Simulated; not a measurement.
# Sn2CaBi2, PBE: a self-consistent calculation at fixed positions

Program: an electronic-structure code (development build), plane waves with its own PAW datasets. The cell is a known structure type with other elements put in, then strained and with its atoms displaced. It was generated, and needn't be a real material.

## Input

Lengths are in Å, energies in eV and positions fractional. Keys for the starting density, mixing and convergence are left out.

```yaml
crystal:
  lattice:
    - [0.009322, 4.950459, -0.018297]
    - [4.981295, 0.009322, 0.040109]
    - [2.443624, 2.503468, -6.549955]
  atoms:
    - { symbol: Sn, position: [0.448924, 0.387792, 0.204415] }
    - { symbol: Sn, position: [0.555789, 0.578063, 0.796622] }
    - { symbol: Ca, position: [0.025929, 0.959057, 0.991124] }
    - { symbol: Bi, position: [0.815477, 0.228289, 0.384817] }
    - { symbol: Bi, position: [0.334855, 0.786155, 0.494957] }
kpoints:
  mp_grid: { grid: [4, 4, 3], shift: [0.5, 0.5, 0.0] }
magnetization:
  spin_polarized: false
scf:
  occupations: { method: fermi_dirac }
  lower_state_search: "off"
hamiltonian:
  pseudopotentials: { kind: paw }
  xc: pbe
basis:
  ecutwfc: 420
```

## Result

- Free energy: -38657.0249 eV per cell, -7731.4050 eV per atom (its zero depends on the PAW datasets)
- Energy extrapolated to zero smearing: -38656.9818 eV per cell
- Valence electrons: 68
- k-points at the start of the run: 24
- Spin: not polarised

Electrons near each atom are the smooth valence density's integral over a sphere (radii in Å: Sn 1.40, Ca 1.40, Bi 1.40). The spheres may overlap, only waves up to 11 Å⁻¹ are summed, and the values aren't ionic charges.

| Atom | Electrons |
|---|---|
| Sn 1 | 12.44 |
| Sn 2 | 12.29 |
| Ca 3 | 8.30 |
| Bi 4 | 12.99 |
| Bi 5 | 12.90 |

Long-wave Fourier components of the smooth valence density, as its integral over the cell times exp(-iG·r), in electrons:

| h k l | d, Å | Re | Im |
|---|---|---|---|
| 0 0 1 | 6.560 | -7.03 | -8.44 |
| 0 1 0 | 4.681 | -6.72 | -0.24 |
| 1 0 1 | 4.643 | 3.34 | -1.48 |
| 0 1 1 | 4.632 | -20.3 | -3.15 |
| 1 0 0 | 4.620 | -14.4 | -0.22 |
| 1 1 1 | 3.518 | 8.22 | 4.56 |
| 1 -1 0 | 3.504 | 6.70 | 2.82 |
| 0 1 -1 | 3.313 | 13.8 | 0.67 |
| 1 0 2 | 3.289 | 5.29 | -3.91 |
| 0 0 2 | 3.280 | 0.91 | 9.89 |
| 1 0 -1 | 3.266 | 3.33 | 2.36 |
| 0 1 2 | 3.261 | 22.1 | 11.3 |
| 1 -1 1 | 3.112 | 21.8 | -2.93 |
| 1 1 0 | 3.108 | 29.4 | -6.38 |

This state isn't known to be the ground state.
